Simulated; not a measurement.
# AuFeZr2F11, RPBE: a self-consistent calculation at fixed positions

Program: an electronic-structure code (development build), plane waves with its own PAW datasets. The cell is a known structure type with other elements put in, at an estimated volume. It was generated, and needn't be a real material.

## Input

Lengths are in Å, energies in eV and positions fractional. Keys for the starting density, mixing and convergence are left out.

```yaml
crystal:
  lattice:
    - [4.510308, 3.350031, 0.0]
    - [4.510308, -3.350031, 0.0]
    - [3.408905, 0.0, -6.921713]
  atoms:
    - { symbol: Au, position: [0.0, 0.0, 0.0] }
    - { symbol: Fe, position: [0.0, 0.0, 0.5] }
    - { symbol: Zr, position: [0.50364, 0.50364, 0.76538] }
    - { symbol: Zr, position: [0.49636, 0.49636, 0.23462] }
    - { symbol: F, position: [0.5, 0.5, 0.5] }
    - { symbol: F, position: [0.3301, 0.6699, 0.0] }
    - { symbol: F, position: [0.6699, 0.3301, 0.0] }
    - { symbol: F, position: [0.2504, 0.2504, 0.3503] }
    - { symbol: F, position: [0.7496, 0.7496, 0.6497] }
    - { symbol: F, position: [0.2665, 0.2665, 0.8906] }
    - { symbol: F, position: [0.7335, 0.7335, 0.1094] }
    - { symbol: F, position: [0.2219, 0.8067, 0.6905] }
    - { symbol: F, position: [0.1933, 0.7781, 0.3095] }
    - { symbol: F, position: [0.7781, 0.1933, 0.3095] }
    - { symbol: F, position: [0.8067, 0.2219, 0.6905] }
kpoints:
  mp_grid: { grid: [4, 4, 3], shift: [0.5, 0.5, 0.5] }
magnetization:
  spin_polarized: false
scf:
  occupations: { method: fermi_dirac }
  lower_state_search: "off"
hamiltonian:
  pseudopotentials: { kind: paw }
  xc: rpbe
basis:
  ecutwfc: 420
```

## Result

- Free energy: -34954.5657 eV per cell, -2330.3044 eV per atom (its zero depends on the PAW datasets)
- Energy extrapolated to zero smearing: -34954.5424 eV per cell
- Valence electrons: 136
- k-points at the start of the run: 16
- Spin: not polarised

Electrons near each atom are the smooth valence density's integral over a sphere (radii in Å: Au 1.40, Fe 1.40, Zr 1.40, F 0.96). The spheres may overlap, only waves up to 11 Å⁻¹ are summed, and the values aren't ionic charges.

| Atom | Electrons |
|---|---|
| Au 1 | 17.79 |
| Fe 2 | 15.51 |
| Zr 3 | 10.59 |
| Zr 4 | 10.59 |
| F 5 | 6.80 |
| F 6 | 6.80 |
| F 7 | 6.80 |
| F 8 | 6.76 |
| F 9 | 6.76 |
| F 10 | 6.78 |
| F 11 | 6.78 |
| F 12 | 6.75 |
| F 13 | 6.75 |
| F 14 | 6.75 |
| F 15 | 6.75 |

Long-wave Fourier components of the smooth valence density, as its integral over the cell times exp(-iG·r), in electrons:

| h k l | d, Å | Re | Im |
|---|---|---|---|
| 0 0 1 | 6.922 | 3.68 | 0.00 |
| 0 1 0 | 5.161 | 4.94 | 0.00 |
| 1 0 0 | 5.161 | 4.94 | 0.00 |
| 0 1 1 | 4.843 | -5.04 | 0.00 |
| 1 0 1 | 4.843 | -5.04 | 0.00 |
| 1 1 1 | 4.454 | 1.73 | 0.00 |
| 1 1 0 | 4.046 | 60.7 | 0.00 |
| 0 1 -1 | 3.671 | -1.22 | 0.00 |
| 1 0 -1 | 3.671 | -1.22 | 0.00 |
| 1 1 2 | 3.503 | 8.94 | 0.00 |
| 0 0 2 | 3.461 | 11.1 | 0.00 |
| 1 -1 0 | 3.350 | 40.6 | 0.00 |
| 0 1 2 | 3.343 | 43.2 | 0.00 |
| 1 0 2 | 3.343 | 43.2 | 0.00 |

This state isn't known to be the ground state.
